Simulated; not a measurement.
# Pt10Ce2, r2SCAN: a self-consistent calculation at fixed positions

Program: an electronic-structure code (development build), plane waves with its own PAW datasets. The cell matches entry 1523961 of the Crystallography Open Database, at 0.960 times its volume per atom.

## Input

Lengths are in Å, energies in eV and positions fractional. Keys for the starting density, mixing and convergence are left out.

```yaml
crystal:
  lattice:
    - [5.29300861, 0.0, 0.0]
    - [-2.6465043, 4.58388358, 0.0]
    - [0.0, 0.0, 8.64047892]
  atoms:
    - { symbol: Pt, position: [0.5, 0.0, 0.25] }
    - { symbol: Pt, position: [0.5, 0.0, 0.75] }
    - { symbol: Pt, position: [0.5, 0.5, 0.25] }
    - { symbol: Pt, position: [0.5, 0.5, 0.75] }
    - { symbol: Pt, position: [0.0, 0.5, 0.25] }
    - { symbol: Pt, position: [0.0, 0.5, 0.75] }
    - { symbol: Ce, position: [0.0, 0.0, 0.0], spin: 1.0 }
    - { symbol: Ce, position: [0.0, 0.0, 0.5], spin: 1.0 }
    - { symbol: Pt, position: [0.3333, 0.6667, 0.0] }
    - { symbol: Pt, position: [0.3333, 0.6667, 0.5] }
    - { symbol: Pt, position: [0.6666, 0.3333, 0.0] }
    - { symbol: Pt, position: [0.6666, 0.3333, 0.5] }
kpoints:
  mp_grid: { grid: [4, 4, 2], shift: [0.0, 0.0, 0.5] }
magnetization:
  spin_polarized: true
scf:
  occupations: { method: fermi_dirac }
hamiltonian:
  pseudopotentials: { kind: paw }
  xc: r2scan
basis:
  ecutwfc: 500
```

## Result

- Free energy: -138556.6830 eV per cell, -11546.3902 eV per atom (its zero depends on the PAW datasets)
- Energy extrapolated to zero smearing: -138556.5222 eV per cell
- Valence electrons: 204
- k-points at the start of the run: 16 (the crystal's symmetry wasn't imposed)
- Spin: collinear

Electrons near each atom are the smooth valence density's integral over a sphere (radii in Å: Pt 1.40, Ce 1.40). The spheres may overlap, only waves up to 11 Å⁻¹ are summed, and the values aren't ionic charges. The spin moments are the program's own, from other spheres that don't overlap.

| Atom | Electrons | Spin moment, μB |
|---|---|---|
| Pt 1 | 17.30 | -0.01 |
| Pt 2 | 17.30 | -0.01 |
| Pt 3 | 17.31 | -0.01 |
| Pt 4 | 17.31 | -0.01 |
| Pt 5 | 17.31 | -0.01 |
| Pt 6 | 17.31 | -0.01 |
| Ce 7 | 9.27 | 0.80 |
| Ce 8 | 9.27 | 0.80 |
| Pt 9 | 17.28 | -0.03 |
| Pt 10 | 17.28 | -0.03 |
| Pt 11 | 17.28 | -0.03 |
| Pt 12 | 17.28 | -0.03 |

Long-wave Fourier components of the smooth valence density, as its integral over the cell times exp(-iG·r), in electrons:

| h k l | d, Å | Re | Im |
|---|---|---|---|
| 0 1 0 | 4.584 | -42.2 | 0.00 |
| 1 0 0 | 4.584 | -42.2 | -0.01 |
| 1 -1 0 | 4.584 | -42.2 | -0.01 |
| 0 0 2 | 4.320 | -13.3 | 0.00 |
| 0 1 2 | 3.144 | 9.75 | 0.00 |
| 0 1 -2 | 3.144 | 9.75 | 0.00 |
| 1 0 2 | 3.144 | 9.74 | -0.01 |
| 1 0 -2 | 3.144 | 9.74 | -0.01 |
| 1 -1 2 | 3.144 | 9.74 | -0.01 |
| 1 -1 -2 | 3.144 | 9.74 | -0.01 |
| 1 1 0 | 2.647 | 25.8 | 0.01 |
| 1 -2 0 | 2.647 | 25.8 | 0.01 |
| 2 -1 0 | 2.647 | 25.7 | 0.02 |
| 0 2 0 | 2.292 | 36.4 | 0.00 |

This state isn't known to be the ground state. An open f shell has many self-consistent states, and a run often ends in a higher one.
